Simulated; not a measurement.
# Ta2S6, a composed functional: a self-consistent calculation at fixed positions

Program: an electronic-structure code (development build), plane waves with its own PAW datasets. The cell is a known structure type with other elements put in, at an estimated volume, with no exact symmetry. It was generated, and needn't be a real material.

## Input

Lengths are in Å, energies in eV and positions fractional. Keys for the starting density, mixing and convergence are left out.

```yaml
crystal:
  lattice:
    - [1.62234287, 2.78375669, 0.09074184]
    - [-1.68054811, 2.81736191, 0.04345536]
    - [0.24939194, 0.40863053, 16.88135577]
  atoms:
    - { symbol: Ta, position: [0.381071, 0.314688, 0.248187] }
    - { symbol: Ta, position: [0.667494, 0.644527, 0.757068] }
    - { symbol: S, position: [0.945969, 0.019317, 0.161004] }
    - { symbol: S, position: [0.972739, 0.983525, 0.656658] }
    - { symbol: S, position: [0.085601, 0.968609, 0.355326] }
    - { symbol: S, position: [0.990265, 0.968867, 0.836343] }
    - { symbol: S, position: [0.99062, 0.073862, 0.003577] }
    - { symbol: S, position: [0.003686, 0.008562, 0.505378] }
kpoints:
  mp_grid: { grid: [6, 6, 1], shift: [0.0, 0.0, 0.0] }
magnetization:
  spin_polarized: false
scf:
  occupations: { method: fermi_dirac, width: 0.1059 }
  lower_state_search: "off"
hamiltonian:
  pseudopotentials: { kind: paw }
  xc:
    exchange: { pbe: { weight: 1.0, kappa: 0.514, mu: 0.2443 } }
    correlation: { pbe: { weight: 1.0, beta: 0.0476 } }
basis:
  ecutwfc: 420
```

## Result

- Free energy: -25361.4656 eV per cell, -3170.1832 eV per atom (its zero depends on the PAW datasets)
- Energy extrapolated to zero smearing: -25361.3601 eV per cell
- Valence electrons: 62
- k-points at the start of the run: 20
- Spin: not polarised

Electrons near each atom are the smooth valence density's integral over a sphere (radii in Å: Ta 1.40, S 1.32). The spheres may overlap, only waves up to 11 Å⁻¹ are summed, and the values aren't ionic charges.

| Atom | Electrons |
|---|---|
| Ta 1 | 11.51 |
| Ta 2 | 11.65 |
| S 3 | 5.70 |
| S 4 | 5.41 |
| S 5 | 5.32 |
| S 6 | 5.76 |
| S 7 | 4.81 |
| S 8 | 4.85 |

Long-wave Fourier components of the smooth valence density, as its integral over the cell times exp(-iG·r), in electrons:

| h k l | d, Å | Re | Im |
|---|---|---|---|
| 0 0 1 | 16.861 | 0.00 | 0.37 |
| 0 0 2 | 8.431 | -20.9 | 0.36 |
| 0 0 3 | 5.620 | -2.13 | -1.02 |
| 0 0 4 | 4.215 | 14.7 | -1.27 |
| 0 0 5 | 3.372 | 4.30 | 0.17 |
| 0 1 0 | 2.871 | 7.47 | -1.02 |
| 0 1 -1 | 2.830 | 10.3 | 0.14 |
| 0 1 1 | 2.829 | -11.6 | -2.23 |
| 1 0 0 | 2.817 | 5.63 | 1.40 |
| 0 0 6 | 2.810 | 1.15 | -0.28 |
| 1 0 1 | 2.801 | -10.3 | 3.29 |
| 1 1 0 | 2.798 | 8.61 | 0.04 |
| 1 1 1 | 2.782 | 9.56 | -0.28 |
| 1 0 -1 | 2.756 | 9.53 | -0.58 |

This state isn't known to be the ground state.
